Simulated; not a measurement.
# Cd2H4O4, PBE: a self-consistent calculation at fixed positions

Program: an electronic-structure code (development build), plane waves with its own PAW datasets. The cell is strained, with displaced atoms. It was generated, and needn't be a real material.

## Input

Lengths are in Å, energies in eV and positions fractional. Keys for the starting density, mixing and convergence are left out.

```yaml
crystal:
  lattice:
    - [-0.104035, 0.011406, 3.299458]
    - [5.580988, 0.096279, -0.025065]
    - [2.825364, 5.280834, 1.656636]
  atoms:
    - { symbol: Cd, position: [0.811577, 0.858372, 0.308091] }
    - { symbol: Cd, position: [0.185847, 0.146037, 0.681768] }
    - { symbol: H, position: [0.164076, 0.677075, 0.662023] }
    - { symbol: H, position: [0.843264, 0.34308, 0.323963] }
    - { symbol: H, position: [0.811761, 0.510677, 0.007472] }
    - { symbol: O, position: [0.452799, 0.110349, 0.006262] }
    - { symbol: O, position: [0.211059, 0.581916, 0.557487] }
    - { symbol: O, position: [0.746467, 0.162631, 0.454146] }
    - { symbol: H, position: [0.263809, 0.68221, 0.998711] }
    - { symbol: O, position: [0.931739, 0.694422, 0.993372] }
kpoints:
  mp_grid: { grid: [6, 4, 4], shift: [0.5, 0.0, 0.5] }
magnetization:
  spin_polarized: false
scf:
  occupations: { method: fermi_dirac }
  lower_state_search: "off"
hamiltonian:
  pseudopotentials: { kind: paw }
  xc: pbe
basis:
  ecutwfc: 420
```

## Result

- Free energy: -18839.4236 eV per cell, -1883.9424 eV per atom (its zero depends on the PAW datasets)
- Energy extrapolated to zero smearing: -18839.4207 eV per cell
- Valence electrons: 68
- k-points at the start of the run: 48
- Spin: not polarised

Electrons near each atom are the smooth valence density's integral over a sphere (radii in Å: Cd 1.40, H 0.66, O 0.95). The spheres may overlap, only waves up to 11 Å⁻¹ are summed, and the values aren't ionic charges.

| Atom | Electrons |
|---|---|
| Cd 1 | 18.79 |
| Cd 2 | 18.97 |
| H 3 | 0.99 |
| H 4 | 1.19 |
| H 5 | 0.87 |
| O 6 | 5.51 |
| O 7 | 5.82 |
| O 8 | 5.95 |
| H 9 | 0.75 |
| O 10 | 5.84 |

Long-wave Fourier components of the smooth valence density, as its integral over the cell times exp(-iG·r), in electrons:

| h k l | d, Å | Re | Im |
|---|---|---|---|
| 0 0 1 | 5.225 | -11.9 | -0.10 |
| 0 1 1 | 4.990 | 16.3 | 1.63 |
| 0 1 0 | 4.851 | 19.6 | -0.09 |
| 1 0 1 | 3.153 | 21.7 | 1.81 |
| 1 0 0 | 3.139 | 12.1 | 0.75 |
| 0 1 2 | 3.000 | -22.4 | 2.43 |
| 0 1 -1 | 2.910 | -19.7 | 6.63 |
| 1 -1 0 | 2.885 | 14.8 | -2.39 |
| 1 1 1 | 2.795 | 12.3 | -1.45 |
| 0 2 1 | 2.788 | 23.9 | 1.16 |
| 0 0 2 | 2.612 | -2.15 | -1.57 |
| 1 -1 -1 | 2.537 | -10.5 | -12.0 |
| 1 -1 1 | 2.514 | 0.56 | -11.9 |
| 0 2 2 | 2.495 | -15.4 | -15.2 |

This state isn't known to be the ground state.
